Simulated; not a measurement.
# O4Na4Cu4, r2SCAN: a self-consistent calculation at fixed positions

Program: an electronic-structure code (development build), plane waves with its own PAW datasets. The cell is disordered. It was generated, and needn't be a real material.

## Input

Lengths are in Å, energies in eV and positions fractional. Keys for the starting density, mixing and convergence are left out.

```yaml
crystal:
  lattice:
    - [6.251352, -0.969935, -0.260537]
    - [0.702256, 6.435435, -0.044321]
    - [0.19279, -0.70918, 4.860206]
  atoms:
    - { symbol: O, position: [0.862681, 0.708927, 0.141856] }
    - { symbol: O, position: [0.25367, 0.023555, 0.623618] }
    - { symbol: O, position: [0.688399, 0.837421, 0.950419] }
    - { symbol: O, position: [0.434693, 0.15354, 0.171788] }
    - { symbol: Na, position: [0.269644, 0.412941, 0.73488] }
    - { symbol: Na, position: [0.712932, 0.470785, 0.49358] }
    - { symbol: Na, position: [0.778601, 0.201746, 0.938945] }
    - { symbol: Na, position: [0.588235, 0.909034, 0.430577] }
    - { symbol: Cu, position: [0.979717, 0.818208, 0.704163] }
    - { symbol: Cu, position: [0.984075, 0.129365, 0.418168] }
    - { symbol: Cu, position: [0.344827, 0.844071, 0.944893] }
    - { symbol: Cu, position: [0.165061, 0.607492, 0.277746] }
kpoints:
  mp_grid: { grid: [3, 3, 4], shift: [0.0, 0.0, 0.0] }
magnetization:
  spin_polarized: false
scf:
  occupations: { method: fermi_dirac, width: 0.0368 }
  lower_state_search: "off"
hamiltonian:
  pseudopotentials: { kind: paw }
  xc: r2scan
basis:
  ecutwfc: 500
```

## Result

- Free energy: -34743.2055 eV per cell, -2895.2671 eV per atom (its zero depends on the PAW datasets)
- Energy extrapolated to zero smearing: -34743.1949 eV per cell
- Valence electrons: 136
- k-points at the start of the run: 19
- Spin: not polarised

Electrons near each atom are the smooth valence density's integral over a sphere (radii in Å: O 0.95, Na 1.40, Cu 1.40). The spheres may overlap, only waves up to 11 Å⁻¹ are summed, and the values aren't ionic charges.

| Atom | Electrons |
|---|---|
| O 1 | 5.41 |
| O 2 | 5.46 |
| O 3 | 5.46 |
| O 4 | 5.41 |
| Na 5 | 8.24 |
| Na 6 | 8.23 |
| Na 7 | 8.30 |
| Na 8 | 8.37 |
| Cu 9 | 18.32 |
| Cu 10 | 18.19 |
| Cu 11 | 18.31 |
| Cu 12 | 18.19 |

Long-wave Fourier components of the smooth valence density, as the integral over the cell of the density times exp(-iG·r), in electrons:

| h k l | d, Å | Re | Im |
|---|---|---|---|
| 0 1 0 | 6.399 | 20.5 | 24.6 |
| 1 0 0 | 6.324 | 22.1 | -12.3 |
| 0 0 1 | 4.862 | -7.68 | 0.17 |
| 1 -1 0 | 4.597 | -12.6 | 3.09 |
| 1 1 0 | 4.406 | 10.3 | 7.67 |
| 0 1 -1 | 4.174 | 10.0 | 2.75 |
| 1 0 1 | 3.881 | -22.2 | -6.10 |
| 1 0 -1 | 3.829 | -21.2 | -5.42 |
| 0 1 1 | 3.626 | -4.43 | 25.0 |
| 1 -1 1 | 3.549 | -8.35 | 13.9 |
| 1 1 -1 | 3.422 | -5.55 | -4.10 |
| 0 2 0 | 3.199 | -9.74 | 2.28 |
| 1 -1 -1 | 3.165 | -35.9 | -16.7 |
| 2 0 0 | 3.162 | -5.21 | 7.43 |

This state isn't known to be the ground state.
